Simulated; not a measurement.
# Bi4IO8LuHoBr, r2SCAN: a self-consistent calculation at fixed positions

Program: an electronic-structure code (development build), plane waves with its own PAW datasets. The cell is a stack of two films. It was generated, and needn't be a real material.

## Input

Lengths are in Å, energies in eV and positions fractional. Keys for the starting density, mixing and convergence are left out.

```yaml
crystal:
  lattice:
    - [3.954212, -0.099976, 0.107567]
    - [-0.099976, 3.755092, 0.0537]
    - [0.538864, 0.269012, 19.224721]
  atoms:
    - { symbol: Bi, position: [0.362188, 0.427899, 0.168843] }
    - { symbol: Bi, position: [0.414855, 0.542085, 0.430133] }
    - { symbol: I, position: [0.907189, 0.062099, 0.048088] }
    - { symbol: O, position: [0.478485, 0.042768, 0.238218] }
    - { symbol: O, position: [0.914243, 0.542479, 0.247404] }
    - { symbol: O, position: [0.375293, 0.970221, 0.368872] }
    - { symbol: O, position: [0.91301, 0.553884, 0.36728] }
    - { symbol: Lu, position: [0.909989, 0.999171, 0.310543] }
    - { symbol: Bi, position: [0.462701, 0.861566, 0.968906] }
    - { symbol: Bi, position: [0.54093, 0.833554, 0.755362] }
    - { symbol: O, position: [0.522134, 0.333131, 0.557912] }
    - { symbol: O, position: [0.013754, 0.806477, 0.549073] }
    - { symbol: O, position: [0.520267, 0.341961, 0.694474] }
    - { symbol: O, position: [0.987145, 0.795107, 0.686511] }
    - { symbol: Ho, position: [0.039011, 0.35797, 0.620076] }
    - { symbol: Br, position: [0.979595, 0.304882, 0.861819] }
kpoints:
  mp_grid: { grid: [5, 5, 1], shift: [0.5, 0.0, 0.5] }
magnetization:
  spin_polarized: false
scf:
  occupations: { method: cold, width: 0.1456 }
  lower_state_search: standard
hamiltonian:
  pseudopotentials: { kind: paw }
  xc: r2scan
basis:
  ecutwfc: 500
```

## Result

- Free energy: -90584.8664 eV per cell, -5661.5541 eV per atom (its zero depends on the PAW datasets)
- Energy extrapolated to zero smearing: -90584.8566 eV per cell
- Valence electrons: 178
- k-points at the start of the run: 13
- Spin: not polarised

Electrons near each atom are the smooth valence density's integral over a sphere (radii in Å: Bi 1.40, I 1.40, O 0.95, Lu 1.40, Ho 1.40, Br 1.40). The spheres may overlap, only waves up to 11 Å⁻¹ are summed, and the values aren't ionic charges.

| Atom | Electrons |
|---|---|
| Bi 1 | 12.76 |
| Bi 2 | 12.77 |
| I 3 | 15.35 |
| O 4 | 5.68 |
| O 5 | 5.65 |
| O 6 | 5.82 |
| O 7 | 5.81 |
| Lu 8 | 23.32 |
| Bi 9 | 12.96 |
| Bi 10 | 12.71 |
| O 11 | 5.48 |
| O 12 | 5.46 |
| O 13 | 5.69 |
| O 14 | 5.72 |
| Ho 15 | 19.00 |
| Br 16 | 6.11 |

Long-wave Fourier components of the smooth valence density, as its integral over the cell times exp(-iG·r), in electrons:

| h k l | d, Å | Re | Im |
|---|---|---|---|
| 0 0 1 | 19.196 | -18.3 | -15.7 |
| 0 0 2 | 9.598 | -15.4 | -5.66 |
| 0 0 3 | 6.399 | 41.7 | 6.97 |
| 0 0 4 | 4.799 | -0.65 | -9.84 |
| 1 0 0 | 3.945 | 12.1 | 3.91 |
| 1 0 1 | 3.908 | -7.90 | -2.98 |
| 0 0 5 | 3.839 | 10.8 | 5.02 |
| 1 0 -1 | 3.822 | -14.8 | 11.5 |
| 0 1 0 | 3.750 | 10.4 | -2.69 |
| 1 0 2 | 3.724 | -11.3 | -17.9 |
| 0 1 1 | 3.702 | 20.0 | -10.7 |
| 0 1 -1 | 3.660 | 21.3 | 15.5 |
| 1 0 -2 | 3.579 | 3.55 | 0.41 |
| 0 1 2 | 3.530 | -26.0 | 17.4 |

This state isn't known to be the ground state.
